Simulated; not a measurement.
# La4Ni2O8, a composed functional: a self-consistent calculation at fixed positions

Program: an electronic-structure code (development build), plane waves with its own PAW datasets. The cell is a slab in vacuum. It was generated, and needn't be a real material.

## Input

Lengths are in Å, energies in eV and positions fractional. Keys for the starting density, mixing and convergence are left out.

```yaml
crystal:
  lattice:
    - [7.874939, 0.0, 0.0]
    - [-2.066262, 6.623431, 0.0]
    - [0.0, 0.0, 20.3598135]
  atoms:
    - { symbol: La, position: [0.317205, 0.619644, 0.52739385] }
    - { symbol: La, position: [0.80014, 0.614741, 0.53297533] }
    - { symbol: La, position: [0.43459, 0.097575, 0.58251091] }
    - { symbol: La, position: [0.942648, 0.103184, 0.57873536] }
    - { symbol: Ni, position: [0.133534, 0.947328, 0.46259886] }
    - { symbol: Ni, position: [0.638801, 0.939879, 0.46253065] }
    - { symbol: O, position: [0.88572, 0.918247, 0.45912343] }
    - { symbol: O, position: [0.623444, 0.886511, 0.55537723] }
    - { symbol: O, position: [0.40643, 0.982106, 0.46842719] }
    - { symbol: O, position: [0.111123, 0.837919, 0.55243773] }
    - { symbol: O, position: [0.193046, 0.263535, 0.50681801] }
    - { symbol: O, position: [0.755018, 0.288856, 0.4847747] }
    - { symbol: O, position: [0.081792, 0.634464, 0.41748909] }
    - { symbol: O, position: [0.527634, 0.611477, 0.43871129] }
kpoints:
  mp_grid: { grid: [3, 3, 1], shift: [0.5, 0.0, 0.0] }
magnetization:
  spin_polarized: false
scf:
  occupations: { method: cold, width: 0.2601 }
  lower_state_search: "off"
hamiltonian:
  pseudopotentials: { kind: paw }
  xc:
    exchange: { pbe: { weight: 1.0, kappa: 0.689, mu: 0.1846 } }
    correlation: pbesol
efield:
  axis: 3
  dipole_correction: true
basis:
  ecutwfc: 420
```

## Result

- Free energy: -41074.3798 eV per cell, -2933.8843 eV per atom (its zero depends on the PAW datasets)
- Energy extrapolated to zero smearing: -41074.4013 eV per cell
- Valence electrons: 128
- k-points at the start of the run: 5
- Spin: not polarised

Electrons near each atom are the smooth valence density's integral over a sphere (radii in Å: La 1.40, Ni 1.38, O 0.95). The spheres may overlap, only waves up to 11 Å⁻¹ are summed, and the values aren't ionic charges.

| Atom | Electrons |
|---|---|
| La 1 | 8.19 |
| La 2 | 8.18 |
| La 3 | 8.15 |
| La 4 | 8.16 |
| Ni 5 | 17.56 |
| Ni 6 | 17.65 |
| O 7 | 5.56 |
| O 8 | 5.62 |
| O 9 | 5.54 |
| O 10 | 5.60 |
| O 11 | 5.51 |
| O 12 | 5.40 |
| O 13 | 5.24 |
| O 14 | 5.37 |

Long-wave Fourier components of the smooth valence density, as its integral over the cell times exp(-iG·r), in electrons:

| h k l | d, Å | Re | Im |
|---|---|---|---|
| 0 0 1 | 20.360 | -120 | 1.47 |
| 0 0 2 | 10.180 | 98.4 | -0.09 |
| 1 0 0 | 7.518 | 1.07 | -0.22 |
| 1 0 1 | 7.052 | -0.95 | -0.63 |
| 1 0 -1 | 7.052 | -0.75 | 0.72 |
| 0 0 3 | 6.787 | -69.6 | -4.80 |
| 0 1 0 | 6.623 | 40.0 | 21.9 |
| 0 1 1 | 6.298 | -31.3 | -20.3 |
| 0 1 -1 | 6.298 | -44.2 | -21.6 |
| 1 0 2 | 6.047 | 0.20 | 1.18 |
| 1 0 -2 | 6.047 | 0.36 | -0.40 |
| 1 -1 0 | 5.921 | 0.23 | 1.46 |
| 1 -1 1 | 5.685 | -0.46 | -0.98 |
| 1 -1 -1 | 5.685 | -0.64 | -2.19 |

This state isn't known to be the ground state.
